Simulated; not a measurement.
# Li2Be2Mg2O6, a composed functional: a self-consistent calculation at fixed positions

Program: an electronic-structure code (development build), plane waves with its own PAW datasets. The cell is disordered. It was generated, and needn't be a real material.

## Input

Lengths are in Å, energies in eV and positions fractional. Keys for the starting density, mixing and convergence are left out.

```yaml
crystal:
  lattice:
    - [5.549883, 0.773846, 0.648119]
    - [-0.502531, 5.191439, -0.886873]
    - [-0.020765, 0.031849, 4.767596]
  atoms:
    - { symbol: Li, position: [0.500861, 0.631025, 0.512913] }
    - { symbol: Li, position: [0.971488, 0.704552, 0.490796] }
    - { symbol: Be, position: [0.212159, 0.708818, 0.93875] }
    - { symbol: Be, position: [0.707423, 0.208044, 0.442849] }
    - { symbol: Mg, position: [0.5309, 0.362954, 0.960638] }
    - { symbol: Mg, position: [0.302092, 0.050155, 0.332989] }
    - { symbol: O, position: [0.958191, 0.991928, 0.039379] }
    - { symbol: O, position: [0.70338, 0.851427, 0.209243] }
    - { symbol: O, position: [0.913609, 0.16959, 0.754215] }
    - { symbol: O, position: [0.187491, 0.356525, 0.724716] }
    - { symbol: O, position: [0.002437, 0.314462, 0.217147] }
    - { symbol: O, position: [0.920802, 0.496482, 0.947745] }
kpoints:
  mp_grid: { grid: [3, 4, 4], shift: [0.5, 0.5, 0.0] }
magnetization:
  spin_polarized: false
scf:
  occupations: { method: fermi_dirac, width: 0.0143 }
  lower_state_search: "off"
hamiltonian:
  pseudopotentials: { kind: paw }
  xc: { exchange: r2scan, correlation: pbe }
basis:
  ecutwfc: 500
```

## Result

- Free energy: -7842.0032 eV per cell, -653.5003 eV per atom (its zero depends on the PAW datasets)
- Energy extrapolated to zero smearing: -7842.0005 eV per cell
- Valence electrons: 66
- k-points at the start of the run: 24
- Spin: not polarised

Electrons near each atom are the smooth valence density's integral over a sphere (radii in Å: Li 1.40, Be 1.31, Mg 1.40, O 0.95). The spheres may overlap, only waves up to 11 Å⁻¹ are summed, and the values aren't ionic charges.

| Atom | Electrons |
|---|---|
| Li 1 | 2.79 |
| Li 2 | 2.58 |
| Be 3 | 1.78 |
| Be 4 | 1.78 |
| Mg 5 | 8.88 |
| Mg 6 | 8.93 |
| O 7 | 5.40 |
| O 8 | 5.48 |
| O 9 | 5.48 |
| O 10 | 5.51 |
| O 11 | 5.49 |
| O 12 | 5.44 |

Long-wave Fourier components of the smooth valence density, as its integral over the cell times exp(-iG·r), in electrons:

| h k l | d, Å | Re | Im |
|---|---|---|---|
| 1 0 0 | 5.601 | 9.28 | 0.84 |
| 0 1 0 | 5.218 | 0.54 | -14.6 |
| 0 0 1 | 4.674 | 11.1 | -4.62 |
| 1 1 0 | 3.897 | -3.44 | -5.11 |
| 1 0 1 | 3.814 | 3.40 | 11.8 |
| 0 1 -1 | 3.806 | -12.5 | 6.68 |
| 1 -1 0 | 3.743 | 7.05 | 1.68 |
| 1 0 -1 | 3.399 | 3.28 | 5.63 |
| 1 -1 1 | 3.248 | -2.04 | -1.87 |
| 0 1 1 | 3.228 | 0.68 | -16.8 |
| 1 1 -1 | 3.056 | 13.3 | -3.35 |
| 1 1 1 | 2.934 | 0.48 | 13.5 |
| 2 0 0 | 2.801 | 8.98 | 5.62 |
| 1 -1 -1 | 2.677 | 7.07 | -1.62 |

This state isn't known to be the ground state.
